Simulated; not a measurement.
# F16Na4Au4, a composed functional: a self-consistent calculation at fixed positions

Program: an electronic-structure code (development build), plane waves with its own PAW datasets. The cell is strained, with displaced atoms. It was generated, and needn't be a real material.

## Input

Lengths are in Å, energies in eV and positions fractional. Keys for the starting density, mixing and convergence are left out.

```yaml
crystal:
  lattice:
    - [-2.852994, 2.864495, 5.259782]
    - [5.775897, -0.014676, 0.045478]
    - [2.823642, 8.640515, -5.30085]
  atoms:
    - { symbol: F, position: [0.035063, 0.305343, 0.785145] }
    - { symbol: F, position: [0.541537, 0.324317, 0.269529] }
    - { symbol: F, position: [0.293695, 0.470156, 0.012534] }
    - { symbol: F, position: [0.817958, 0.457589, 0.528433] }
    - { symbol: F, position: [0.373074, 0.949811, 0.094386] }
    - { symbol: F, position: [0.877216, 0.952078, 0.608166] }
    - { symbol: F, position: [0.119423, 0.831968, 0.846357] }
    - { symbol: F, position: [0.626276, 0.829896, 0.347077] }
    - { symbol: F, position: [0.207866, 0.503526, 0.488288] }
    - { symbol: F, position: [0.71658, 0.562301, 0.976354] }
    - { symbol: F, position: [0.464873, 0.685215, 0.727039] }
    - { symbol: F, position: [0.998558, 0.680155, 0.232142] }
    - { symbol: F, position: [0.376231, 0.171138, 0.651506] }
    - { symbol: F, position: [0.883205, 0.169728, 0.158436] }
    - { symbol: F, position: [0.152313, 0.049279, 0.402408] }
    - { symbol: F, position: [0.663773, 0.036523, 0.905474] }
    - { symbol: Na, position: [0.359232, 0.22607, 0.876623] }
    - { symbol: Na, position: [0.891316, 0.278526, 0.366031] }
    - { symbol: Na, position: [0.132754, 0.756336, 0.632636] }
    - { symbol: Na, position: [0.638279, 0.758329, 0.135642] }
    - { symbol: Au, position: [0.25054, 0.000184, 0.250088] }
    - { symbol: Au, position: [0.746434, 0.987856, 0.748282] }
    - { symbol: Au, position: [0.978109, 0.504411, 0.993133] }
    - { symbol: Au, position: [0.523492, 0.510298, 0.50045] }
kpoints:
  mp_grid: { grid: [3, 4, 2], shift: [0.0, 0.5, 0.0] }
magnetization:
  spin_polarized: false
scf:
  occupations: { method: gaussian, width: 0.1484 }
  lower_state_search: "off"
hamiltonian:
  pseudopotentials: { kind: paw }
  xc: { exchange: pbe, correlation: lyp }
basis:
  ecutwfc: 420
```

## Result

- Free energy: -71436.1534 eV per cell, -2976.5064 eV per atom (its zero depends on the PAW datasets)
- Energy extrapolated to zero smearing: -71436.1534 eV per cell
- Valence electrons: 224
- k-points at the start of the run: 12
- Spin: not polarised

Electrons near each atom are the smooth valence density's integral over a sphere (radii in Å: F 0.96, Na 1.40, Au 1.40). The spheres may overlap, only waves up to 11 Å⁻¹ are summed, and the values aren't ionic charges.

| Atom | Electrons |
|---|---|
| F 1 | 6.63 |
| F 2 | 6.63 |
| F 3 | 6.60 |
| F 4 | 6.62 |
| F 5 | 6.63 |
| F 6 | 6.69 |
| F 7 | 6.63 |
| F 8 | 6.62 |
| F 9 | 6.62 |
| F 10 | 6.70 |
| F 11 | 6.66 |
| F 12 | 6.69 |
| F 13 | 6.60 |
| F 14 | 6.61 |
| F 15 | 6.66 |
| F 16 | 6.68 |
| Na 17 | 8.29 |
| Na 18 | 8.31 |
| Na 19 | 8.30 |
| Na 20 | 8.29 |
| Au 21 | 17.90 |
| Au 22 | 18.01 |
| Au 23 | 17.75 |
| Au 24 | 17.61 |

Long-wave Fourier components of the smooth valence density, as the integral over the cell of the density times exp(-iG·r), in electrons:

| h k l | d, Å | Re | Im |
|---|---|---|---|
| 0 0 1 | 10.139 | 0.72 | 1.61 |
| 1 0 0 | 5.996 | 3.38 | 2.33 |
| 1 0 -1 | 5.292 | 20.3 | 0.13 |
| 0 1 0 | 5.104 | 2.33 | 2.78 |
| 0 0 2 | 5.069 | -3.02 | 1.43 |
| 1 0 1 | 5.039 | 0.35 | 2.73 |
| 1 -1 -1 | 5.036 | -0.16 | -2.36 |
| 0 1 1 | 5.018 | 0.39 | 2.91 |
| 1 -1 0 | 5.004 | 1.31 | -1.65 |
| 0 1 -1 | 4.206 | 4.09 | 0.25 |
| 1 -1 -2 | 4.139 | 0.92 | -3.06 |
| 1 -1 1 | 4.086 | -45.0 | 2.90 |
| 0 1 2 | 4.065 | -45.4 | -3.23 |
| 1 0 -2 | 3.982 | -1.04 | -0.51 |

This state isn't known to be the ground state.
